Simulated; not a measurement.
# RbN, r2SCAN: a self-consistent calculation at fixed positions

Program: an electronic-structure code (development build), plane waves with its own PAW datasets. The system is an isolated atom, molecule or cluster in a periodic box.

## Input

Lengths are in Å, energies in eV and positions fractional. Keys for the starting density, mixing and convergence are left out.

```yaml
crystal:
  lattice:
    - [12.913019, 0.0, 0.0]
    - [0.0, 12.913019, 0.0]
    - [0.0, 0.0, 12.913019]
  atoms:
    - { symbol: Rb, position: [0.5, 0.5, 0.4076948], spin: 1.0 }
    - { symbol: "N", position: [0.5, 0.5, 0.5923052], spin: 1.0 }
kpoints:
  mp_grid: { grid: [1, 1, 1], shift: [0.0, 0.0, 0.0] }
magnetization:
  spin_polarized: true
scf:
  occupations: { method: fermi_dirac, width: 0.0385 }
hamiltonian:
  pseudopotentials: { kind: paw }
  xc: r2scan
basis:
  ecutwfc: 500
```

## Result

- Free energy: -3658.3745 eV per cell, -1829.1873 eV per atom (its zero depends on the PAW datasets)
- Energy extrapolated to zero smearing: -3658.3745 eV per cell
- Valence electrons: 14
- k-points at the start of the run: 1 (the crystal's symmetry wasn't imposed)
- Spin: collinear
- Total spin moment of the cell: about 2.0 μB

Electrons near each atom are the smooth valence density's integral over a sphere (radii in Å: Rb 1.40, N 1.02). The spheres may overlap, only waves up to 11 Å⁻¹ are summed, and the values aren't ionic charges. The spin moments are the program's own, from other spheres that don't overlap.

| Atom | Electrons | Spin moment, μB |
|---|---|---|
| Rb 1 | 7.51 | 0.03 |
| N 2 | 4.32 | 1.61 |

Long-wave Fourier components of the smooth valence density, as its integral over the cell times exp(-iG·r), in electrons:

| h k l | d, Å | Re | Im |
|---|---|---|---|
| 0 0 1 | 12.913 | -11.3 | -1.29 |
| 0 1 0 | 12.913 | -13.5 | 0.00 |
| 1 0 0 | 12.913 | -13.5 | 0.00 |
| 0 1 1 | 9.131 | 10.9 | 1.25 |
| 0 1 -1 | 9.131 | 10.9 | -1.25 |
| 1 0 1 | 9.131 | 10.9 | 1.25 |
| 1 0 -1 | 9.131 | 10.9 | -1.25 |
| 1 1 0 | 9.131 | 12.9 | 0.00 |
| 1 -1 0 | 9.131 | 13.1 | 0.00 |
| 1 1 1 | 7.455 | -10.5 | -1.24 |
| 1 1 -1 | 7.455 | -10.5 | 1.24 |
| 1 -1 1 | 7.455 | -10.6 | -1.18 |
| 1 -1 -1 | 7.455 | -10.6 | 1.18 |
| 0 0 2 | 6.457 | 4.89 | 1.79 |

This state isn't known to be the ground state.
